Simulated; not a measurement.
# Ba2CaWO6, a composed functional: a self-consistent calculation at fixed positions

Program: an electronic-structure code (development build), plane waves with its own PAW datasets. The cell matches entry 1563079 of the Crystallography Open Database, at 1.030 times its volume per atom.

## Input

Lengths are in Å, energies in eV and positions fractional. Keys for the starting density, mixing and convergence are left out.

```yaml
crystal:
  lattice:
    - [-2.99791057, 2.99791057, 4.24208334]
    - [2.99791057, -2.99791057, 4.24208334]
    - [2.99791057, 2.99791057, -4.24208334]
  atoms:
    - { symbol: Ba, position: [0.75, 0.25, 0.5] }
    - { symbol: Ba, position: [0.25, 0.75, 0.5] }
    - { symbol: Ca, position: [0.0, 0.0, 0.0] }
    - { symbol: W, position: [0.5, 0.5, 0.0] }
    - { symbol: O, position: [0.2733, 0.2733, 0.0] }
    - { symbol: O, position: [0.7267, 0.7267, 0.0] }
    - { symbol: O, position: [0.2793, 0.26188, 0.54118] }
    - { symbol: O, position: [0.26188, 0.7207, 0.98258] }
    - { symbol: O, position: [0.7207, 0.73812, 0.45882] }
    - { symbol: O, position: [0.73812, 0.2793, 0.01742] }
kpoints:
  mp_grid: { grid: [4, 4, 4], shift: [0.0, 0.0, 0.0] }
magnetization:
  spin_polarized: false
scf:
  occupations: { method: gaussian, width: 0.0282 }
  lower_state_search: "off"
hamiltonian:
  pseudopotentials: { kind: paw }
  xc:
    exchange: { pbe: { weight: 1.0, kappa: 1.267, mu: 0.1848 } }
    correlation: pbe
basis:
  ecutwfc: 420
```

## Result

- Free energy: -27398.5179 eV per cell, -2739.8518 eV per atom (its zero depends on the PAW datasets)
- Energy extrapolated to zero smearing: -27398.5179 eV per cell
- Valence electrons: 80
- k-points at the start of the run: 14
- Spin: not polarised

Electrons near each atom are the smooth valence density's integral over a sphere (radii in Å: Ba 1.40, Ca 1.40, W 1.40, O 0.95). The spheres may overlap, only waves up to 11 Å⁻¹ are summed, and the values aren't ionic charges.

| Atom | Electrons |
|---|---|
| Ba 1 | 7.34 |
| Ba 2 | 7.34 |
| Ca 3 | 8.75 |
| W 4 | 13.37 |
| O 5 | 5.72 |
| O 6 | 5.72 |
| O 7 | 5.71 |
| O 8 | 5.71 |
| O 9 | 5.71 |
| O 10 | 5.71 |

Long-wave Fourier components of the smooth valence density, as the integral over the cell of the density times exp(-iG·r), in electrons:

| h k l | d, Å | Re | Im |
|---|---|---|---|
| 0 1 0 | 4.896 | -7.15 | 0.00 |
| 0 1 -1 | 4.896 | -7.15 | 0.00 |
| 1 0 0 | 4.896 | -7.15 | 0.00 |
| 1 0 -1 | 4.896 | -7.15 | 0.00 |
| 1 1 -1 | 4.242 | 16.7 | 0.00 |
| 0 0 1 | 4.240 | 16.5 | 0.00 |
| 1 -1 0 | 4.240 | 16.5 | 0.00 |
| 0 2 -1 | 2.999 | 11.2 | 0.00 |
| 1 1 0 | 2.999 | 11.2 | 0.00 |
| 1 1 -2 | 2.999 | 11.2 | 0.00 |
| 2 0 -1 | 2.999 | 11.2 | 0.00 |
| 1 -1 1 | 2.998 | 11.2 | 0.00 |
| 1 -1 -1 | 2.998 | 11.2 | 0.00 |
| 1 2 -2 | 2.558 | 0.44 | 0.00 |

This state isn't known to be the ground state.
